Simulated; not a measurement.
# H4PtNa2, PBE: a self-consistent calculation at fixed positions

Program: an electronic-structure code (development build), plane waves with its own PAW datasets. The cell matches entry 8104240 of the Crystallography Open Database, at 1.012 times its volume per atom.

## Input

Lengths are in Å, energies in eV and positions fractional. Keys for the starting density, mixing and convergence are left out.

```yaml
crystal:
  lattice:
    - [-2.645069, 2.645069, 3.412993]
    - [2.645069, -2.645069, 3.412993]
    - [2.645069, 2.645069, -3.412993]
  atoms:
    - { symbol: H, position: [0.214, 0.214, 0.428] }
    - { symbol: H, position: [0.214, 0.786, 0.0] }
    - { symbol: H, position: [0.786, 0.786, 0.572] }
    - { symbol: H, position: [0.786, 0.214, 0.0] }
    - { symbol: Pt, position: [0.0, 0.0, 0.0] }
    - { symbol: Na, position: [0.75, 0.25, 0.5] }
    - { symbol: Na, position: [0.25, 0.75, 0.5] }
kpoints:
  mp_grid: { grid: [4, 4, 5], shift: [0.5, 0.5, 0.0] }
magnetization:
  spin_polarized: false
scf:
  occupations: { method: fermi_dirac }
  lower_state_search: "off"
hamiltonian:
  pseudopotentials: { kind: paw }
  xc: pbe
basis:
  ecutwfc: 420
```

## Result

- Free energy: -15561.8353 eV per cell, -2223.1193 eV per atom (its zero depends on the PAW datasets)
- Energy extrapolated to zero smearing: -15561.8353 eV per cell
- Valence electrons: 40
- k-points at the start of the run: 26
- Spin: not polarised

Electrons near each atom are the smooth valence density's integral over a sphere (radii in Å: H 0.66, Pt 1.40, Na 1.40). The spheres may overlap, only waves up to 11 Å⁻¹ are summed, and the values aren't ionic charges.

| Atom | Electrons |
|---|---|
| H 1 | 0.74 |
| H 2 | 0.74 |
| H 3 | 0.74 |
| H 4 | 0.74 |
| Pt 5 | 17.52 |
| Na 6 | 8.25 |
| Na 7 | 8.25 |

Long-wave Fourier components of the smooth valence density, as its integral over the cell times exp(-iG·r), in electrons:

| h k l | d, Å | Re | Im |
|---|---|---|---|
| 0 1 0 | 4.181 | 14.6 | 0.00 |
| 0 1 -1 | 4.181 | 14.6 | 0.00 |
| 1 0 0 | 4.181 | 14.6 | 0.00 |
| 1 0 -1 | 4.181 | 14.6 | 0.00 |
| 0 0 1 | 3.741 | -1.36 | 0.00 |
| 1 -1 0 | 3.741 | -1.36 | 0.00 |
| 1 1 -1 | 3.413 | 1.24 | 0.00 |
| 1 -1 1 | 2.645 | 19.8 | 0.00 |
| 1 -1 -1 | 2.645 | 19.8 | 0.00 |
| 0 2 -1 | 2.521 | 21.3 | 0.00 |
| 1 1 0 | 2.521 | 21.3 | 0.00 |
| 1 1 -2 | 2.521 | 21.3 | 0.00 |
| 2 0 -1 | 2.521 | 21.3 | 0.00 |
| 0 1 1 | 2.235 | 7.10 | 0.00 |

This state isn't known to be the ground state.
